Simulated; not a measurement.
# LuNaS2, PBE: a self-consistent calculation at fixed positions

Program: an electronic-structure code (development build), plane waves with its own PAW datasets. The cell is a slab in vacuum. It was generated, and needn't be a real material.

## Input

Lengths are in Å, energies in eV and positions fractional. Keys for the starting density, mixing and convergence are left out.

```yaml
crystal:
  lattice:
    - [6.957478, 0.0, 0.0]
    - [0.025239, 4.007541, 0.0]
    - [0.0, 0.0, 11.678314]
  atoms:
    - { symbol: Lu, position: [0.371362, 0.215741, 0.227377] }
    - { symbol: Na, position: [0.896974, 0.618427, 0.216031] }
    - { symbol: S, position: [0.613403, 0.167572, 0.076223] }
    - { symbol: S, position: [0.223243, 0.558795, 0.051051] }
kpoints:
  mp_grid: { grid: [3, 5, 1], shift: [0.5, 0.0, 0.0] }
magnetization:
  spin_polarized: false
scf:
  occupations: { method: fermi_dirac }
  lower_state_search: "off"
hamiltonian:
  pseudopotentials: { kind: paw }
  xc: pbe
basis:
  ecutwfc: 420
```

## Result

- Free energy: -18023.1390 eV per cell, -4505.7848 eV per atom (its zero depends on the PAW datasets)
- Energy extrapolated to zero smearing: -18023.0604 eV per cell
- Valence electrons: 46
- k-points at the start of the run: 8
- Spin: not polarised

Electrons near each atom are the smooth valence density's integral over a sphere (radii in Å: Lu 1.40, Na 1.40, S 1.32). The spheres may overlap, only waves up to 11 Å⁻¹ are summed, and the values aren't ionic charges.

| Atom | Electrons |
|---|---|
| Lu 1 | 22.83 |
| Na 2 | 8.17 |
| S 3 | 5.12 |
| S 4 | 5.01 |

Long-wave Fourier components of the smooth valence density, as its integral over the cell times exp(-iG·r), in electrons:

| h k l | d, Å | Re | Im |
|---|---|---|---|
| 0 0 1 | 11.678 | 16.1 | -36.7 |
| 1 0 0 | 6.957 | -12.3 | -13.2 |
| 1 0 1 | 5.977 | -14.5 | 7.38 |
| 1 0 -1 | 5.977 | 7.75 | -13.4 |
| 0 0 2 | 5.839 | -21.6 | -16.7 |
| 1 0 2 | 4.473 | 4.36 | 12.1 |
| 1 0 -2 | 4.473 | 9.42 | 4.58 |
| 0 1 0 | 4.008 | -2.86 | -16.2 |
| 0 0 3 | 3.893 | -10.3 | 16.8 |
| 0 1 1 | 3.791 | -17.0 | -1.83 |
| 0 1 -1 | 3.791 | 12.7 | -4.63 |
| 1 1 0 | 3.482 | -21.5 | 16.7 |
| 2 0 0 | 3.479 | -1.57 | 20.8 |
| 1 -1 0 | 3.463 | 4.27 | -20.4 |

This state isn't known to be the ground state.
